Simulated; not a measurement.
# NaCuO3, r2SCANh: a self-consistent calculation at fixed positions

Program: an electronic-structure code (development build), plane waves with its own PAW datasets. The cell is a known structure type with other elements put in, at an estimated volume. It was generated, and needn't be a real material.

## Input

Lengths are in Å, energies in eV and positions fractional. Keys for the starting density, mixing and convergence are left out.

```yaml
crystal:
  lattice:
    - [3.64580907, 0.0, 0.0]
    - [0.0, 3.64580907, 0.0]
    - [0.0, 0.0, 3.67554812]
  atoms:
    - { symbol: Na, position: [0.0, 0.0, 0.0], spin: 0.0 }
    - { symbol: Cu, position: [0.5, 0.5, 0.522], spin: 1.0 }
    - { symbol: O, position: [0.5, 0.5, 0.979], spin: 0.0 }
    - { symbol: O, position: [0.5, 0.0, 0.488], spin: 0.0 }
    - { symbol: O, position: [0.0, 0.5, 0.488], spin: 0.0 }
kpoints:
  mp_grid: { grid: [5, 5, 5], shift: [0, 0, 0] }
magnetization:
  spin_polarized: true
scf:
  occupations: { method: fermi_dirac, width: 0.0115 }
hamiltonian:
  pseudopotentials: { kind: paw }
  xc: r2scanh
basis:
  ecutwfc: 500
```

## Result

- Free energy: -9817.3546 eV per cell, -1963.4709 eV per atom (its zero depends on the PAW datasets)
- Energy extrapolated to zero smearing: -9817.3545 eV per cell
- Valence electrons: 46
- k-points at the start of the run: 18
- Spin: collinear
- Total spin moment of the cell: about -1.1 μB

Electrons near each atom are the smooth valence density's integral over a sphere (radii in Å: Na 1.40, Cu 1.40, O 0.95). The spheres may overlap, only waves up to 11 Å⁻¹ are summed, and the values aren't ionic charges. The spin moments are the program's own, from other spheres that don't overlap.

| Atom | Electrons | Spin moment, μB |
|---|---|---|
| Na 1 | 8.42 | 0.01 |
| Cu 2 | 20.71 | 0.08 |
| O 3 | 5.66 | -0.33 |
| O 4 | 5.59 | -0.38 |
| O 5 | 5.59 | -0.38 |

Long-wave Fourier components of the smooth valence density, as its integral over the cell times exp(-iG·r), in electrons:

| h k l | d, Å | Re | Im |
|---|---|---|---|
| 0 0 1 | 3.675 | -13.0 | 2.03 |
| 0 1 0 | 3.646 | -13.1 | 0.00 |
| 1 0 0 | 3.646 | -13.1 | 0.00 |
| 0 1 1 | 2.588 | 15.4 | -2.39 |
| 0 1 -1 | 2.588 | 15.4 | 2.39 |
| 1 0 1 | 2.588 | 15.4 | -2.39 |
| 1 0 -1 | 2.588 | 15.4 | 2.39 |
| 1 1 0 | 2.578 | 15.5 | 0.00 |
| 1 -1 0 | 2.578 | 15.5 | 0.00 |
| 1 1 1 | 2.111 | 3.46 | 2.55 |
| 1 1 -1 | 2.111 | 3.46 | -2.55 |
| 1 -1 1 | 2.111 | 3.46 | 2.55 |
| 1 -1 -1 | 2.111 | 3.46 | -2.55 |
| 0 0 2 | 1.838 | 23.0 | -1.39 |

This state isn't known to be the ground state.
